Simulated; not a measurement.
# Mn3Rh3As3, r2SCAN: a self-consistent calculation at fixed positions

Program: an electronic-structure code (development build), plane waves with its own PAW datasets. The cell is a slab in vacuum. It was generated, and needn't be a real material.

## Input

Lengths are in Å, energies in eV and positions fractional. Keys for the starting density, mixing and convergence are left out.

```yaml
crystal:
  lattice:
    - [3.755863, 0.0, 0.0]
    - [0.057117, 6.476422, 0.0]
    - [0.0, 0.0, 15.212121]
  atoms:
    - { symbol: Mn, position: [0.488696, 0.2101, 0.25872] }
    - { symbol: Mn, position: [0.485012, 0.362675, 0.042515] }
    - { symbol: Mn, position: [0.479744, 0.859241, 0.112457] }
    - { symbol: Rh, position: [0.984257, 0.886767, 0.254084] }
    - { symbol: Rh, position: [0.981727, 0.486519, 0.163386] }
    - { symbol: Rh, position: [0.985919, 0.537358, 0.353368] }
    - { symbol: As, position: [0.478409, 0.642727, 0.270637] }
    - { symbol: As, position: [0.022573, 0.160479, 0.12742] }
    - { symbol: As, position: [0.019849, 0.6359, 0.011343] }
kpoints:
  mp_grid: { grid: [5, 3, 1], shift: [0.5, 0.0, 0.0] }
magnetization:
  spin_polarized: false
scf:
  occupations: { method: methfessel_paxton, width: 0.1978 }
  lower_state_search: "off"
hamiltonian:
  pseudopotentials: { kind: paw }
  xc: r2scan
basis:
  ecutwfc: 500
```

## Result

- Free energy: -45541.1589 eV per cell, -5060.1288 eV per atom (its zero depends on the PAW datasets)
- Energy extrapolated to zero smearing: -45541.1661 eV per cell
- Valence electrons: 141
- k-points at the start of the run: 8
- Spin: not polarised

Electrons near each atom are the smooth valence density's integral over a sphere (radii in Å: Mn 1.40, Rh 1.40, As 1.40). The spheres may overlap, only waves up to 11 Å⁻¹ are summed, and the values aren't ionic charges.

| Atom | Electrons |
|---|---|
| Mn 1 | 13.99 |
| Mn 2 | 14.19 |
| Mn 3 | 14.06 |
| Rh 4 | 16.28 |
| Rh 5 | 16.51 |
| Rh 6 | 16.21 |
| As 7 | 14.50 |
| As 8 | 14.46 |
| As 9 | 13.98 |

Long-wave Fourier components of the smooth valence density, as the integral over the cell of the density times exp(-iG·r), in electrons:

| h k l | d, Å | Re | Im |
|---|---|---|---|
| 0 0 1 | 15.212 | 45.8 | -98.6 |
| 0 0 2 | 7.606 | -27.0 | -29.8 |
| 0 1 0 | 6.476 | -25.4 | 8.59 |
| 0 1 1 | 5.959 | 1.26 | 6.85 |
| 0 1 -1 | 5.959 | -9.58 | -13.5 |
| 0 0 3 | 5.071 | 12.4 | 0.99 |
| 0 1 2 | 4.931 | -20.8 | -14.9 |
| 0 1 -2 | 4.931 | 0.20 | 7.44 |
| 0 1 3 | 3.993 | -29.9 | 18.9 |
| 0 1 -3 | 3.993 | -14.0 | 3.16 |
| 0 0 4 | 3.803 | 9.88 | -22.3 |
| 1 0 0 | 3.756 | 13.9 | -4.29 |
| 1 0 1 | 3.646 | -1.66 | -12.8 |
| 1 0 -1 | 3.646 | 1.43 | 3.94 |

This state isn't known to be the ground state. Spin polarisation was switched off, and a magnetic state may lie much lower.
